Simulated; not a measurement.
# YS2Rb, PBE: a self-consistent calculation at fixed positions

Program: an electronic-structure code (development build), plane waves with its own PAW datasets. The cell is a known structure type with other elements put in, then strained and with its atoms displaced. It was generated, and needn't be a real material.

## Input

Lengths are in Å, energies in eV and positions fractional. Keys for the starting density, mixing and convergence are left out.

```yaml
crystal:
  lattice:
    - [1.908477, 3.461516, 0.058431]
    - [-2.110675, 3.578255, 0.024838]
    - [0.130517, -2.256261, 7.653597]
  atoms:
    - { symbol: "Y", position: [0.496184, 0.508472, 0.47531] }
    - { symbol: S, position: [0.294228, 0.247479, 0.702005] }
    - { symbol: S, position: [0.792043, 0.75649, 0.31964] }
    - { symbol: Rb, position: [0.020793, 0.002466, 0.994888] }
kpoints:
  mp_grid: { grid: [5, 5, 3], shift: [0.0, 0.0, 0.0] }
magnetization:
  spin_polarized: false
scf:
  occupations: { method: fermi_dirac }
  lower_state_search: "off"
hamiltonian:
  pseudopotentials: { kind: paw }
  xc: pbe
basis:
  ecutwfc: 420
```

## Result

- Free energy: -8927.1399 eV per cell, -2231.7850 eV per atom (its zero depends on the PAW datasets)
- Energy extrapolated to zero smearing: -8927.1399 eV per cell
- Valence electrons: 32
- k-points at the start of the run: 38
- Spin: not polarised

Electrons near each atom are the smooth valence density's integral over a sphere (radii in Å: Y 1.40, S 1.32, Rb 1.40). The spheres may overlap, only waves up to 11 Å⁻¹ are summed, and the values aren't ionic charges.

| Atom | Electrons |
|---|---|
| Y 1 | 8.88 |
| S 2 | 5.32 |
| S 3 | 5.50 |
| Rb 4 | 7.49 |

Long-wave Fourier components of the smooth valence density, as the integral over the cell of the density times exp(-iG·r), in electrons:

| h k l | d, Å | Re | Im |
|---|---|---|---|
| 0 0 1 | 7.679 | -5.57 | -0.85 |
| 0 0 2 | 3.839 | 6.08 | 3.11 |
| 0 1 0 | 3.532 | -0.93 | 0.27 |
| 1 1 -1 | 3.462 | 1.21 | -0.29 |
| 0 1 -1 | 3.418 | 4.47 | -1.82 |
| 1 1 0 | 3.385 | 4.40 | 0.95 |
| 1 0 0 | 3.378 | -1.13 | -0.76 |
| 1 0 -1 | 3.239 | 4.61 | -0.32 |
| 0 1 1 | 3.034 | 14.7 | 0.18 |
| 1 1 -2 | 2.968 | 12.8 | -3.11 |
| 1 0 1 | 2.964 | 13.8 | -1.18 |
| 0 1 -2 | 2.829 | 2.41 | 1.83 |
| 1 1 1 | 2.828 | 0.70 | -1.70 |
| 1 0 -2 | 2.702 | 2.00 | 0.20 |

This state isn't known to be the ground state.
